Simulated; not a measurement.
# Zn2Fe3CoO8, r2SCAN: a self-consistent calculation at fixed positions

Program: an electronic-structure code (development build), plane waves with its own PAW datasets. The cell is a crystal's, with a point defect. It was generated, and needn't be a real material.

## Input

Lengths are in Å, energies in eV and positions fractional. Keys for the starting density, mixing and convergence are left out.

```yaml
crystal:
  lattice:
    - [-0.006703, 3.981362, 4.172351]
    - [4.029258, 0.005698, 4.159951]
    - [4.121225, 4.060929, -0.086269]
  atoms:
    - { symbol: Zn, position: [0.106879, 0.131208, 0.138762] }
    - { symbol: Zn, position: [0.884396, 0.862397, 0.903971] }
    - { symbol: Fe, position: [0.514776, 0.507695, 0.465309] }
    - { symbol: Co, position: [0.972577, 0.520801, 0.493346] }
    - { symbol: Fe, position: [0.498469, 0.488111, 0.011031] }
    - { symbol: Fe, position: [0.493112, 0.001036, 0.512964] }
    - { symbol: O, position: [0.256498, 0.269166, 0.246775] }
    - { symbol: O, position: [0.262803, 0.748484, 0.724239] }
    - { symbol: O, position: [0.288308, 0.256303, 0.700246] }
    - { symbol: O, position: [0.765052, 0.257906, 0.720769] }
    - { symbol: O, position: [0.718863, 0.278562, 0.243669] }
    - { symbol: O, position: [0.734718, 0.718556, 0.734962] }
    - { symbol: O, position: [0.27167, 0.687888, 0.278609] }
    - { symbol: O, position: [0.752073, 0.728599, 0.293151] }
kpoints:
  mp_grid: { grid: [4, 4, 4], shift: [0.5, 0.5, 0.0] }
magnetization:
  spin_polarized: false
scf:
  occupations: { method: fermi_dirac, width: 0.0112 }
  lower_state_search: "off"
hamiltonian:
  pseudopotentials: { kind: paw }
  xc: r2scan
basis:
  ecutwfc: 500
```

## Result

- Free energy: -29785.1097 eV per cell, -2127.5078 eV per atom (its zero depends on the PAW datasets)
- Energy extrapolated to zero smearing: -29785.1034 eV per cell
- Valence electrons: 137
- k-points at the start of the run: 32
- Spin: not polarised

Electrons near each atom are the smooth valence density's integral over a sphere (radii in Å: Zn 1.40, Fe 1.40, Co 1.39, O 0.95). The spheres may overlap, only waves up to 11 Å⁻¹ are summed, and the values aren't ionic charges.

| Atom | Electrons |
|---|---|
| Zn 1 | 11.90 |
| Zn 2 | 12.14 |
| Fe 3 | 17.02 |
| Co 4 | 18.04 |
| Fe 5 | 16.53 |
| Fe 6 | 16.55 |
| O 7 | 5.74 |
| O 8 | 5.73 |
| O 9 | 5.71 |
| O 10 | 5.71 |
| O 11 | 5.84 |
| O 12 | 5.77 |
| O 13 | 5.81 |
| O 14 | 5.89 |

Long-wave Fourier components of the smooth valence density, as its integral over the cell times exp(-iG·r), in electrons:

| h k l | d, Å | Re | Im |
|---|---|---|---|
| 0 0 1 | 4.833 | -19.4 | -5.46 |
| 1 0 0 | 4.708 | -14.5 | 3.50 |
| 1 1 1 | 4.702 | 18.9 | 1.28 |
| 0 1 0 | 4.691 | -20.7 | 1.26 |
| 1 1 0 | 4.208 | -0.37 | -1.38 |
| 0 1 1 | 4.077 | 0.57 | 3.37 |
| 1 0 1 | 4.017 | 1.65 | -0.54 |
| 1 0 -1 | 2.963 | 15.6 | -1.59 |
| 0 1 -1 | 2.932 | 18.1 | -8.39 |
| 1 2 1 | 2.894 | -18.7 | 3.86 |
| 1 1 2 | 2.892 | -18.2 | 5.24 |
| 2 1 1 | 2.881 | -16.0 | 8.15 |
| 1 -1 0 | 2.832 | 16.2 | -5.68 |
| 1 1 -1 | 2.554 | 31.1 | 7.88 |

This state isn't known to be the ground state.
